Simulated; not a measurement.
# RbCd4As3, a composed functional: a self-consistent calculation at fixed positions

Program: an electronic-structure code (development build), plane waves with its own PAW datasets. The cell is strained, with displaced atoms. It was generated, and needn't be a real material.

## Input

Lengths are in Å, energies in eV and positions fractional. Keys for the starting density, mixing and convergence are left out.

```yaml
crystal:
  lattice:
    - [4.608569, 0.011589, -0.007482]
    - [-2.294248, 3.978914, 0.009597]
    - [-2.321529, 1.341049, 12.767317]
  atoms:
    - { symbol: Rb, position: [0.50983, 0.498603, 0.508198] }
    - { symbol: Cd, position: [0.117447, 0.89371, 0.262402] }
    - { symbol: Cd, position: [0.914683, 0.04459, 0.740225] }
    - { symbol: Cd, position: [0.308422, 0.729741, 0.903045] }
    - { symbol: Cd, position: [0.691021, 0.334643, 0.091623] }
    - { symbol: As, position: [0.235412, 0.799365, 0.688622] }
    - { symbol: As, position: [0.723075, 0.235726, 0.296274] }
    - { symbol: As, position: [0.956512, 0.968747, 0.99157] }
kpoints:
  mp_grid: { grid: [5, 5, 2], shift: [0.0, 0.0, 0.5] }
magnetization:
  spin_polarized: false
scf:
  occupations: { method: fermi_dirac, width: 0.0591 }
  lower_state_search: "off"
hamiltonian:
  pseudopotentials: { kind: paw }
  xc:
    exchange: { pbe: { weight: 1.0, kappa: 1.164, mu: 0.1439 } }
    correlation: pbesol
basis:
  ecutwfc: 420
```

## Result

- Free energy: -50524.3902 eV per cell, -6315.5488 eV per atom (its zero depends on the PAW datasets)
- Energy extrapolated to zero smearing: -50524.3870 eV per cell
- Valence electrons: 134
- k-points at the start of the run: 25
- Spin: not polarised

Electrons near each atom are the smooth valence density's integral over a sphere (radii in Å: Rb 1.40, Cd 1.40, As 1.40). The spheres may overlap, only waves up to 11 Å⁻¹ are summed, and the values aren't ionic charges.

| Atom | Electrons |
|---|---|
| Rb 1 | 7.46 |
| Cd 2 | 18.76 |
| Cd 3 | 18.72 |
| Cd 4 | 18.66 |
| Cd 5 | 18.67 |
| As 6 | 14.05 |
| As 7 | 14.11 |
| As 8 | 13.95 |

Long-wave Fourier components of the smooth valence density, as its integral over the cell times exp(-iG·r), in electrons:

| h k l | d, Å | Re | Im |
|---|---|---|---|
| 0 0 1 | 12.761 | 26.0 | 1.33 |
| 0 0 2 | 6.381 | -22.7 | -0.30 |
| 0 0 3 | 4.254 | 26.8 | 5.26 |
| 1 0 0 | 3.976 | 18.6 | 0.89 |
| 0 1 0 | 3.962 | 28.0 | 9.13 |
| 1 -1 -1 | 3.961 | 27.6 | -8.00 |
| 1 0 -1 | 3.915 | -13.7 | -0.47 |
| 0 1 1 | 3.903 | -18.7 | 10.9 |
| 1 -1 0 | 3.894 | -15.4 | -13.8 |
| 1 0 1 | 3.688 | 24.6 | 9.20 |
| 1 -1 -2 | 3.681 | 28.9 | 8.93 |
| 0 1 -1 | 3.675 | 28.0 | -5.95 |
| 1 0 -2 | 3.546 | -35.0 | 5.32 |
| 0 1 2 | 3.539 | -40.8 | 3.72 |

This state isn't known to be the ground state.
